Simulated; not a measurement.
# Ta8Al2P6, r2SCAN: a self-consistent calculation at fixed positions

Program: an electronic-structure code (development build), plane waves with its own PAW datasets. The cell is a known structure type with other elements put in, at an estimated volume. It was generated, and needn't be a real material.

## Input

Lengths are in Å, energies in eV and positions fractional. Keys for the starting density, mixing and convergence are left out.

```yaml
crystal:
  lattice:
    - [1.686238, 2.920649, 0.0]
    - [-1.686238, 2.920649, 0.0]
    - [0.0, 0.0, 26.126586]
  atoms:
    - { symbol: Ta, position: [0.3333, 0.3334, 0.0548] }
    - { symbol: Ta, position: [0.6666, 0.6667, 0.5548] }
    - { symbol: Ta, position: [0.3333, 0.3334, 0.4452] }
    - { symbol: Ta, position: [0.6667, 0.6667, 0.9452] }
    - { symbol: Ta, position: [0.0, 0.0, 0.15801] }
    - { symbol: Ta, position: [0.0, 0.0, 0.65801] }
    - { symbol: Ta, position: [0.0, 0.0, 0.34199] }
    - { symbol: Ta, position: [0.0, 0.0, 0.84199] }
    - { symbol: Al, position: [0.3333, 0.3334, 0.25] }
    - { symbol: Al, position: [0.6666, 0.6667, 0.75] }
    - { symbol: P, position: [0.6667, 0.6666, 0.1079] }
    - { symbol: P, position: [0.3334, 0.3333, 0.6079] }
    - { symbol: P, position: [0.6667, 0.6666, 0.3921] }
    - { symbol: P, position: [0.3333, 0.3333, 0.8921] }
    - { symbol: P, position: [0.0, 0.0, 0.0] }
    - { symbol: P, position: [0.0, 0.0, 0.5] }
kpoints:
  mp_grid: { grid: [6, 6, 1], shift: [0.0, 0.0, 0.0] }
magnetization:
  spin_polarized: false
scf:
  occupations: { method: fermi_dirac }
  lower_state_search: "off"
hamiltonian:
  pseudopotentials: { kind: paw }
  xc: r2scan
basis:
  ecutwfc: 500
```

## Result

- Free energy: -85193.5675 eV per cell, -5324.5980 eV per atom (its zero depends on the PAW datasets)
- Energy extrapolated to zero smearing: -85193.4121 eV per cell
- Valence electrons: 140
- k-points at the start of the run: 20
- Spin: not polarised

Electrons near each atom are the smooth valence density's integral over a sphere (radii in Å: Ta 1.40, Al 1.40, P 1.39). The spheres may overlap, only waves up to 11 Å⁻¹ are summed, and the values aren't ionic charges.

| Atom | Electrons |
|---|---|
| Ta 1 | 11.77 |
| Ta 2 | 11.77 |
| Ta 3 | 11.77 |
| Ta 4 | 11.77 |
| Ta 5 | 11.42 |
| Ta 6 | 11.42 |
| Ta 7 | 11.42 |
| Ta 8 | 11.42 |
| Al 9 | 1.80 |
| Al 10 | 1.80 |
| P 11 | 5.82 |
| P 12 | 5.82 |
| P 13 | 5.82 |
| P 14 | 5.82 |
| P 15 | 5.59 |
| P 16 | 5.59 |

Long-wave Fourier components of the smooth valence density, as its integral over the cell times exp(-iG·r), in electrons:

| h k l | d, Å | Re | Im |
|---|---|---|---|
| 0 0 2 | 13.063 | 26.4 | 0.00 |
| 0 0 4 | 6.532 | -23.8 | 0.00 |
| 0 0 6 | 4.354 | 13.3 | 0.00 |
| 0 0 8 | 3.266 | -18.0 | 0.00 |
| 0 1 0 | 2.921 | 12.2 | 0.00 |
| 1 0 0 | 2.921 | 12.2 | 0.00 |
| 1 1 0 | 2.921 | 12.2 | 0.00 |
| 0 1 1 | 2.903 | -4.38 | 0.00 |
| 0 1 -1 | 2.903 | 4.38 | 0.00 |
| 1 0 1 | 2.903 | -4.38 | 0.00 |
| 1 0 -1 | 2.903 | 4.39 | 0.00 |
| 1 1 1 | 2.903 | 4.38 | 0.00 |
| 1 1 -1 | 2.903 | -4.39 | 0.00 |
| 0 1 2 | 2.850 | -16.5 | 0.00 |

This state isn't known to be the ground state.
